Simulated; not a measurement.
# Tl4Sn4, PBE: a self-consistent calculation at fixed positions

Program: an electronic-structure code (development build), plane waves with its own PAW datasets. The cell is strained, with displaced atoms. It was generated, and needn't be a real material.

## Input

Lengths are in Å, energies in eV and positions fractional. Keys for the starting density, mixing and convergence are left out.

```yaml
crystal:
  lattice:
    - [5.425566, -0.15712, -0.099145]
    - [-0.241971, 5.214822, 4.55406]
    - [0.072269, -4.996484, 4.298941]
  atoms:
    - { symbol: Tl, position: [0.499607, 0.692419, 0.256828] }
    - { symbol: Tl, position: [0.503433, 0.252774, 0.770079] }
    - { symbol: Sn, position: [0.965758, 0.55772, 0.065068] }
    - { symbol: Sn, position: [0.039483, 0.991027, 0.493166] }
    - { symbol: Sn, position: [0.517317, 0.261682, 0.252524] }
    - { symbol: Sn, position: [0.501442, 0.734064, 0.735796] }
    - { symbol: Tl, position: [0.01476, 0.013942, 0.980567] }
    - { symbol: Tl, position: [0.045292, 0.508382, 0.546234] }
kpoints:
  mp_grid: { grid: [4, 3, 3], shift: [0.0, 0.5, 0.0] }
magnetization:
  spin_polarized: false
scf:
  occupations: { method: fermi_dirac }
  lower_state_search: "off"
hamiltonian:
  pseudopotentials: { kind: paw }
  xc: pbe
basis:
  ecutwfc: 420
```

## Result

- Free energy: -69872.3895 eV per cell, -8734.0487 eV per atom (its zero depends on the PAW datasets)
- Energy extrapolated to zero smearing: -69872.3241 eV per cell
- Valence electrons: 108
- k-points at the start of the run: 19
- Spin: not polarised

Electrons near each atom are the smooth valence density's integral over a sphere (radii in Å: Tl 1.40, Sn 1.40). The spheres may overlap, only waves up to 11 Å⁻¹ are summed, and the values aren't ionic charges.

| Atom | Electrons |
|---|---|
| Tl 1 | 11.31 |
| Tl 2 | 11.23 |
| Sn 3 | 12.10 |
| Sn 4 | 12.04 |
| Sn 5 | 12.07 |
| Sn 6 | 12.08 |
| Tl 7 | 11.23 |
| Tl 8 | 11.26 |

Long-wave Fourier components of the smooth valence density, as its integral over the cell times exp(-iG·r), in electrons:

| h k l | d, Å | Re | Im |
|---|---|---|---|
| 0 1 0 | 6.842 | -5.58 | 3.93 |
| 0 0 1 | 6.524 | -0.96 | -0.96 |
| 1 0 0 | 5.416 | -1.02 | -2.71 |
| 0 1 -1 | 5.095 | 0.38 | -6.00 |
| 0 1 1 | 4.420 | -2.22 | 4.01 |
| 1 -1 0 | 4.391 | 5.48 | -7.41 |
| 1 0 1 | 4.191 | 2.61 | 5.38 |
| 1 0 -1 | 4.144 | -2.16 | 6.81 |
| 1 1 0 | 4.115 | 6.60 | 1.37 |
| 1 -1 1 | 3.824 | -5.92 | -6.18 |
| 1 1 -1 | 3.607 | -4.88 | 2.41 |
| 1 -1 -1 | 3.485 | 4.81 | -5.50 |
| 0 2 0 | 3.421 | -0.24 | -12.5 |
| 1 1 1 | 3.367 | 0.12 | -0.31 |

This state isn't known to be the ground state.
